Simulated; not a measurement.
# O3TiLa, r2SCAN0: a self-consistent calculation at fixed positions

Program: an electronic-structure code (development build), plane waves with its own PAW datasets. The cell is strained, with displaced atoms. It was generated, and needn't be a real material.

## Input

Lengths are in Å, energies in eV and positions fractional. Keys for the starting density, mixing and convergence are left out.

```yaml
crystal:
  lattice:
    - [3.875486, -0.079229, -0.118455]
    - [-0.079229, 3.844661, 0.061786]
    - [-0.118455, 0.061786, 3.955029]
  atoms:
    - { symbol: O, position: [0.489289, 0.495359, 0.989859], spin: 0.0 }
    - { symbol: O, position: [0.005652, 0.498889, 0.509696], spin: 0.0 }
    - { symbol: O, position: [0.506276, 0.003018, 0.502036], spin: 0.0 }
    - { symbol: Ti, position: [0.493999, 0.497553, 0.493901], spin: 1.0 }
    - { symbol: La, position: [0.995162, 0.999415, 0.995744], spin: 0.0 }
kpoints:
  mp_grid: { grid: [5, 5, 5], shift: [0, 0, 0] }
magnetization:
  spin_polarized: true
scf:
  occupations: { method: fermi_dirac, width: 0.0113 }
hamiltonian:
  pseudopotentials: { kind: paw }
  xc: r2scan0
basis:
  ecutwfc: 500
```

## Result

- Free energy: -10481.5399 eV per cell, -2096.3080 eV per atom (its zero depends on the PAW datasets)
- Energy extrapolated to zero smearing: -10481.5399 eV per cell
- Valence electrons: 41
- k-points at the start of the run: 63
- Spin: collinear
- Total spin moment of the cell: about 1.0 μB

Electrons near each atom are the smooth valence density's integral over a sphere (radii in Å: O 0.95, Ti 1.40, La 1.40). The spheres may overlap, only waves up to 11 Å⁻¹ are summed, and the values aren't ionic charges. The spin moments are the program's own, from other spheres that don't overlap.

| Atom | Electrons | Spin moment, μB |
|---|---|---|
| O 1 | 5.83 | 0.02 |
| O 2 | 5.85 | 0.00 |
| O 3 | 5.86 | 0.00 |
| Ti 4 | 12.31 | 0.60 |
| La 5 | 8.03 | 0.03 |

Long-wave Fourier components of the smooth valence density, as its integral over the cell times exp(-iG·r), in electrons:

| h k l | d, Å | Re | Im |
|---|---|---|---|
| 0 0 1 | 3.948 | -8.09 | 0.54 |
| 1 0 0 | 3.868 | -8.12 | -0.48 |
| 0 1 0 | 3.841 | -8.14 | -0.40 |
| 1 0 -1 | 2.849 | 6.17 | -0.24 |
| 0 1 1 | 2.795 | 5.92 | -0.03 |
| 1 -1 0 | 2.781 | 6.03 | 0.69 |
| 0 1 -1 | 2.713 | 5.73 | 0.23 |
| 1 0 1 | 2.684 | 5.59 | 0.32 |
| 1 1 0 | 2.673 | 5.45 | 1.24 |
| 1 -1 -1 | 2.346 | 7.77 | 0.04 |
| 1 1 -1 | 2.235 | 7.20 | 0.00 |
| 1 -1 1 | 2.208 | 6.96 | -0.36 |
| 1 1 1 | 2.193 | 6.98 | -0.38 |
| 0 0 2 | 1.974 | 15.0 | 0.37 |

This state isn't known to be the ground state. A hybrid can settle in a wrong state on a partly filled d or f shell, so these values are doubtful.
